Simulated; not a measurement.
# SrNi3O6, PBE +U: a self-consistent calculation at fixed positions

Program: an electronic-structure code (development build), plane waves with its own PAW datasets. The cell is a known structure type with other elements put in, at an estimated volume. It was generated, and needn't be a real material.

## Input

Lengths are in Å, energies in eV and positions fractional. Keys for the starting density, mixing and convergence are left out.

```yaml
crystal:
  lattice:
    - [5.43624533, 3.13861853, 1.1078272]
    - [-5.43624533, 3.13861853, 1.1078272]
    - [0.0, -6.27723604, 1.1078272]
  atoms:
    - { symbol: Sr, position: [0.7871, 0.7871, 0.7871] }
    - { symbol: Ni, position: [0.2862, 0.2863, 0.7965], spin: 2.0 }
    - { symbol: Ni, position: [0.7965, 0.2862, 0.2863], spin: 2.0 }
    - { symbol: Ni, position: [0.2863, 0.7965, 0.2862], spin: 2.0 }
    - { symbol: O, position: [0.0235, 0.7626, 0.5386] }
    - { symbol: O, position: [0.5386, 0.0235, 0.7626] }
    - { symbol: O, position: [0.7626, 0.5386, 0.0235] }
    - { symbol: O, position: [0.5386, 0.7626, 0.0235] }
    - { symbol: O, position: [0.7626, 0.0235, 0.5386] }
    - { symbol: O, position: [0.0235, 0.5386, 0.7626] }
kpoints:
  mp_grid: { grid: [6, 6, 6], shift: [0.0, 0.0, 0.0] }
magnetization:
  spin_polarized: true
scf:
  occupations: { method: fermi_dirac }
hamiltonian:
  pseudopotentials: { kind: paw }
  xc: pbe
  hubbard:
    projectors: all-electron-ortho-atomic
    sites: [{ species: Ni, l: d, u_eff: 3.11 }]
    double_counting: amf
basis:
  ecutwfc: 420
```

## Result

- Free energy: -24456.8250 eV per cell, -2445.6825 eV per atom (its zero depends on the PAW datasets)
- Energy extrapolated to zero smearing: -24456.7483 eV per cell
- Valence electrons: 100
- k-points at the start of the run: 40
- Spin: collinear
- Total spin moment of the cell: about 3.9 μB

Electrons near each atom are the smooth valence density's integral over a sphere (radii in Å: Sr 1.40, Ni 1.38, O 0.95). The spheres may overlap, only waves up to 11 Å⁻¹ are summed, and the values aren't ionic charges. The spin moments are the program's own, from other spheres that don't overlap.

| Atom | Electrons | Spin moment, μB |
|---|---|---|
| Sr 1 | 8.07 | 0.01 |
| Ni 2 | 18.06 | 0.11 |
| Ni 3 | 18.06 | 0.11 |
| Ni 4 | 18.06 | 0.11 |
| O 5 | 5.57 | 0.54 |
| O 6 | 5.57 | 0.54 |
| O 7 | 5.57 | 0.54 |
| O 8 | 5.57 | 0.55 |
| O 9 | 5.57 | 0.55 |
| O 10 | 5.57 | 0.55 |

Long-wave Fourier components of the smooth valence density, as its integral over the cell times exp(-iG·r), in electrons:

| h k l | d, Å | Re | Im |
|---|---|---|---|
| 0 1 -1 | 5.436 | -18.7 | 0.02 |
| 1 0 -1 | 5.436 | -18.7 | -0.02 |
| 1 -1 0 | 5.436 | -18.7 | 0.02 |
| 1 1 -2 | 3.139 | -2.91 | 1.11 |
| 1 -2 1 | 3.139 | -2.91 | 1.11 |
| 2 -1 -1 | 3.139 | -2.91 | -1.11 |
| 0 1 0 | 3.134 | -0.21 | 1.25 |
| 1 0 0 | 3.134 | -0.21 | 1.25 |
| 0 0 1 | 3.134 | -0.21 | 1.25 |
| 0 2 -2 | 2.718 | 34.2 | 0.00 |
| 2 0 -2 | 2.718 | 34.2 | 0.00 |
| 2 -2 0 | 2.718 | 34.2 | 0.00 |
| 1 1 -1 | 2.715 | 11.7 | 32.7 |
| 1 -1 1 | 2.715 | 11.7 | 32.7 |

This state isn't known to be the ground state.
